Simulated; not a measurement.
# TlSr, r2SCAN: a self-consistent calculation at fixed positions

Program: an electronic-structure code (development build), plane waves with its own PAW datasets. The system is an isolated atom, molecule or cluster in a periodic box.

## Input

Lengths are in Å, energies in eV and positions fractional. Keys for the starting density, mixing and convergence are left out.

```yaml
crystal:
  lattice:
    - [10.792854, 0.0, 0.0]
    - [0.0, 10.792854, 0.0]
    - [0.0, 0.0, 10.792854]
  atoms:
    - { symbol: Tl, position: [0.5, 0.5, 0.364733146], spin: 1.0 }
    - { symbol: Sr, position: [0.5, 0.5, 0.635266854], spin: 1.0 }
kpoints:
  mp_grid: { grid: [1, 1, 1], shift: [0.0, 0.0, 0.0] }
magnetization:
  spin_polarized: true
scf:
  occupations: { method: gaussian, width: 0.0243 }
hamiltonian:
  pseudopotentials: { kind: paw }
  xc: r2scan
basis:
  ecutwfc: 500
total_charge: 1
```

## Result

- Free energy: -15007.4447 eV per cell, -7503.7224 eV per atom (its zero depends on the PAW datasets)
- Energy extrapolated to zero smearing: -15007.4447 eV per cell
- Valence electrons: 22
- k-points at the start of the run: 1 (the crystal's symmetry wasn't imposed)
- Spin: collinear
- Total spin moment of the cell: about 2.0 μB

Electrons near each atom are the smooth valence density's integral over a sphere (radii in Å: Tl 1.40, Sr 1.40). The spheres may overlap, only waves up to 11 Å⁻¹ are summed, and the values aren't ionic charges. The spin moments are the program's own, from other spheres that don't overlap.

| Atom | Electrons | Spin moment, μB |
|---|---|---|
| Tl 1 | 11.22 | 0.25 |
| Sr 2 | 7.98 | 0.22 |

Long-wave Fourier components of the smooth valence density, as its integral over the cell times exp(-iG·r), in electrons:

| h k l | d, Å | Re | Im |
|---|---|---|---|
| 0 0 1 | 10.793 | -13.9 | -2.83 |
| 0 1 0 | 10.793 | -20.8 | 0.00 |
| 1 0 0 | 10.793 | -20.8 | 0.00 |
| 0 1 1 | 7.632 | 13.1 | 2.67 |
| 0 1 -1 | 7.632 | 13.1 | -2.67 |
| 1 0 1 | 7.632 | 13.1 | 2.67 |
| 1 0 -1 | 7.632 | 13.1 | -2.67 |
| 1 1 0 | 7.632 | 19.8 | 0.00 |
| 1 -1 0 | 7.632 | 19.5 | 0.00 |
| 1 1 1 | 6.231 | -12.5 | -2.57 |
| 1 1 -1 | 6.231 | -12.5 | 2.57 |
| 1 -1 1 | 6.231 | -12.3 | -2.49 |
| 1 -1 -1 | 6.231 | -12.3 | 2.49 |
| 0 0 2 | 5.396 | -1.82 | 3.28 |

This state isn't known to be the ground state.
